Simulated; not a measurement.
# LuSnRh4, r2SCAN: a self-consistent calculation at fixed positions

Program: an electronic-structure code (development build), plane waves with its own PAW datasets. The cell is a known structure type with other elements put in, at an estimated volume. It was generated, and needn't be a real material.

## Input

Lengths are in Å, energies in eV and positions fractional. Keys for the starting density, mixing and convergence are left out.

```yaml
crystal:
  lattice:
    - [0.0, 3.579419, 3.579419]
    - [3.579419, 0.0, 3.579419]
    - [3.579419, 3.579419, 0.0]
  atoms:
    - { symbol: Lu, position: [0.0, 0.0, 0.0] }
    - { symbol: Sn, position: [0.25, 0.25, 0.25] }
    - { symbol: Rh, position: [0.623, 0.623, 0.623] }
    - { symbol: Rh, position: [0.131, 0.623, 0.623] }
    - { symbol: Rh, position: [0.623, 0.623, 0.131] }
    - { symbol: Rh, position: [0.623, 0.131, 0.623] }
kpoints:
  mp_grid: { grid: [4, 4, 4], shift: [0.0, 0.0, 0.0] }
magnetization:
  spin_polarized: false
scf:
  occupations: { method: fermi_dirac, width: 0.0231 }
  lower_state_search: "off"
hamiltonian:
  pseudopotentials: { kind: paw }
  xc: r2scan
basis:
  ecutwfc: 500
```

## Result

- Free energy: -46445.6295 eV per cell, -7740.9383 eV per atom (its zero depends on the PAW datasets)
- Energy extrapolated to zero smearing: -46445.6214 eV per cell
- Valence electrons: 107
- k-points at the start of the run: 8
- Spin: not polarised

Electrons near each atom are the smooth valence density's integral over a sphere (radii in Å: Lu 1.40, Sn 1.40, Rh 1.40). The spheres may overlap, only waves up to 11 Å⁻¹ are summed, and the values aren't ionic charges.

| Atom | Electrons |
|---|---|
| Lu 1 | 23.10 |
| Sn 2 | 12.36 |
| Rh 3 | 16.73 |
| Rh 4 | 16.73 |
| Rh 5 | 16.73 |
| Rh 6 | 16.73 |

Long-wave Fourier components of the smooth valence density, as its integral over the cell times exp(-iG·r), in electrons:

| h k l | d, Å | Re | Im |
|---|---|---|---|
| 1 1 1 | 4.133 | 0.72 | -7.80 |
| 0 0 1 | 4.133 | 0.72 | 7.80 |
| 0 1 0 | 4.133 | 0.72 | 7.80 |
| 1 0 0 | 4.133 | 0.72 | 7.80 |
| 0 1 1 | 3.579 | 10.8 | 0.00 |
| 1 0 1 | 3.579 | 10.8 | 0.00 |
| 1 1 0 | 3.579 | 10.8 | 0.00 |
| 1 2 1 | 2.531 | 22.2 | 0.00 |
| 2 1 1 | 2.531 | 22.2 | 0.00 |
| 0 1 -1 | 2.531 | 22.2 | 0.00 |
| 1 0 -1 | 2.531 | 22.2 | 0.00 |
| 1 1 2 | 2.531 | 22.2 | 0.00 |
| 1 -1 0 | 2.531 | 22.2 | 0.00 |
| 1 2 2 | 2.159 | 23.9 | -16.5 |

This state isn't known to be the ground state.
